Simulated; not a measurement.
# MoCl6K2, PBE: a self-consistent calculation at fixed positions

Program: an electronic-structure code (development build), plane waves with its own PAW datasets. The cell matches entry 1535942 of the Crystallography Open Database, at 0.977 times its volume per atom.

## Input

Lengths are in Å, energies in eV and positions fractional. Keys for the starting density, mixing and convergence are left out.

```yaml
crystal:
  lattice:
    - [0.0, 4.887017, 4.887017]
    - [4.887017, 0.0, 4.887017]
    - [4.887017, 4.887017, 0.0]
  atoms:
    - { symbol: Mo, position: [0.0, 0.0, 0.0] }
    - { symbol: Cl, position: [0.765, 0.235, 0.235] }
    - { symbol: Cl, position: [0.235, 0.765, 0.235] }
    - { symbol: Cl, position: [0.235, 0.765, 0.765] }
    - { symbol: Cl, position: [0.765, 0.235, 0.765] }
    - { symbol: Cl, position: [0.235, 0.235, 0.765] }
    - { symbol: Cl, position: [0.765, 0.765, 0.235] }
    - { symbol: K, position: [0.25, 0.25, 0.25] }
    - { symbol: K, position: [0.75, 0.75, 0.75] }
kpoints:
  mp_grid: { grid: [3, 3, 3], shift: [0.0, 0.0, 0.0] }
magnetization:
  spin_polarized: false
scf:
  occupations: { method: fermi_dirac }
  lower_state_search: "off"
hamiltonian:
  pseudopotentials: { kind: paw }
  xc: pbe
basis:
  ecutwfc: 420
```

## Result

- Free energy: -14520.5959 eV per cell, -1613.3995 eV per atom (its zero depends on the PAW datasets)
- Energy extrapolated to zero smearing: -14520.4576 eV per cell
- Valence electrons: 74
- k-points at the start of the run: 4
- Spin: not polarised

Electrons near each atom are the smooth valence density's integral over a sphere (radii in Å: Mo 1.40, Cl 1.28, K 1.40). The spheres may overlap, only waves up to 11 Å⁻¹ are summed, and the values aren't ionic charges.

| Atom | Electrons |
|---|---|
| Mo 1 | 12.99 |
| Cl 2 | 6.30 |
| Cl 3 | 6.30 |
| Cl 4 | 6.30 |
| Cl 5 | 6.30 |
| Cl 6 | 6.30 |
| Cl 7 | 6.30 |
| K 8 | 7.79 |
| K 9 | 7.79 |

Long-wave Fourier components of the smooth valence density, as its integral over the cell times exp(-iG·r), in electrons:

| h k l | d, Å | Re | Im |
|---|---|---|---|
| 0 0 1 | 5.643 | 14.7 | 0.00 |
| 0 1 0 | 5.643 | 14.7 | 0.00 |
| 1 0 0 | 5.643 | 14.7 | 0.00 |
| 1 1 1 | 5.643 | 14.7 | 0.00 |
| 0 1 1 | 4.887 | 8.13 | 0.00 |
| 1 0 1 | 4.887 | 8.13 | 0.00 |
| 1 1 0 | 4.887 | 8.13 | 0.00 |
| 0 1 -1 | 3.456 | 11.8 | 0.00 |
| 1 0 -1 | 3.456 | 11.8 | 0.00 |
| 1 1 2 | 3.456 | 11.8 | 0.00 |
| 1 2 1 | 3.456 | 11.8 | 0.00 |
| 1 -1 0 | 3.456 | 11.8 | 0.00 |
| 2 1 1 | 3.456 | 11.8 | 0.00 |
| 0 1 2 | 2.947 | 6.84 | 0.00 |

This state isn't known to be the ground state.
